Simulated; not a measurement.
# SrMnF3, a composed functional: a self-consistent calculation at fixed positions

Program: an electronic-structure code (development build), plane waves with its own PAW datasets. The cell is a known structure type with other elements put in, at an estimated volume. It was generated, and needn't be a real material.

## Input

Lengths are in Å, energies in eV and positions fractional. Keys for the starting density, mixing and convergence are left out.

```yaml
crystal:
  lattice:
    - [3.98108823, 0.0, 0.0]
    - [0.0, 3.98108823, 0.0]
    - [0.0, 0.0, 3.98108823]
  atoms:
    - { symbol: Sr, position: [0.5, 0.5, 0.5] }
    - { symbol: Mn, position: [0.0, 0.0, 0.0] }
    - { symbol: F, position: [0.5, 0.0, 0.0] }
    - { symbol: F, position: [0.0, 0.5, 0.0] }
    - { symbol: F, position: [0.0, 0.0, 0.5] }
kpoints:
  mp_grid: { grid: [5, 5, 5], shift: [0.0, 0.0, 0.0] }
magnetization:
  spin_polarized: false
scf:
  occupations: { method: tetrahedron }
  lower_state_search: "off"
hamiltonian:
  pseudopotentials: { kind: paw }
  xc: { exchange: { rpw86: 0.76, b88: 0.24 }, correlation: vwn5 }
basis:
  ecutwfc: 420
```

## Result

- Free energy: -10037.5010 eV per cell, -2007.5002 eV per atom (its zero depends on the PAW datasets)
- Valence electrons: 46
- k-points at the start of the run: 10
- Spin: not polarised

Electrons near each atom are the smooth valence density's integral over a sphere (radii in Å: Sr 1.40, Mn 1.40, F 0.96). The spheres may overlap, only waves up to 11 Å⁻¹ are summed, and the values aren't ionic charges.

| Atom | Electrons |
|---|---|
| Sr 1 | 7.98 |
| Mn 2 | 15.28 |
| F 3 | 6.79 |
| F 4 | 6.79 |
| F 5 | 6.79 |

Long-wave Fourier components of the smooth valence density, as its integral over the cell times exp(-iG·r), in electrons:

| h k l | d, Å | Re | Im |
|---|---|---|---|
| 0 0 1 | 3.981 | 12.2 | 0.00 |
| 0 1 0 | 3.981 | 12.2 | 0.00 |
| 1 0 0 | 3.981 | 12.2 | 0.00 |
| 0 1 1 | 2.815 | 9.15 | 0.00 |
| 0 1 -1 | 2.815 | 9.15 | 0.00 |
| 1 0 1 | 2.815 | 9.15 | 0.00 |
| 1 0 -1 | 2.815 | 9.15 | 0.00 |
| 1 1 0 | 2.815 | 9.15 | 0.00 |
| 1 -1 0 | 2.815 | 9.15 | 0.00 |
| 1 1 1 | 2.299 | -8.21 | 0.00 |
| 1 1 -1 | 2.299 | -8.21 | 0.00 |
| 1 -1 1 | 2.299 | -8.21 | 0.00 |
| 1 -1 -1 | 2.299 | -8.21 | 0.00 |
| 0 0 2 | 1.990 | 21.8 | 0.00 |

This state isn't known to be the ground state.
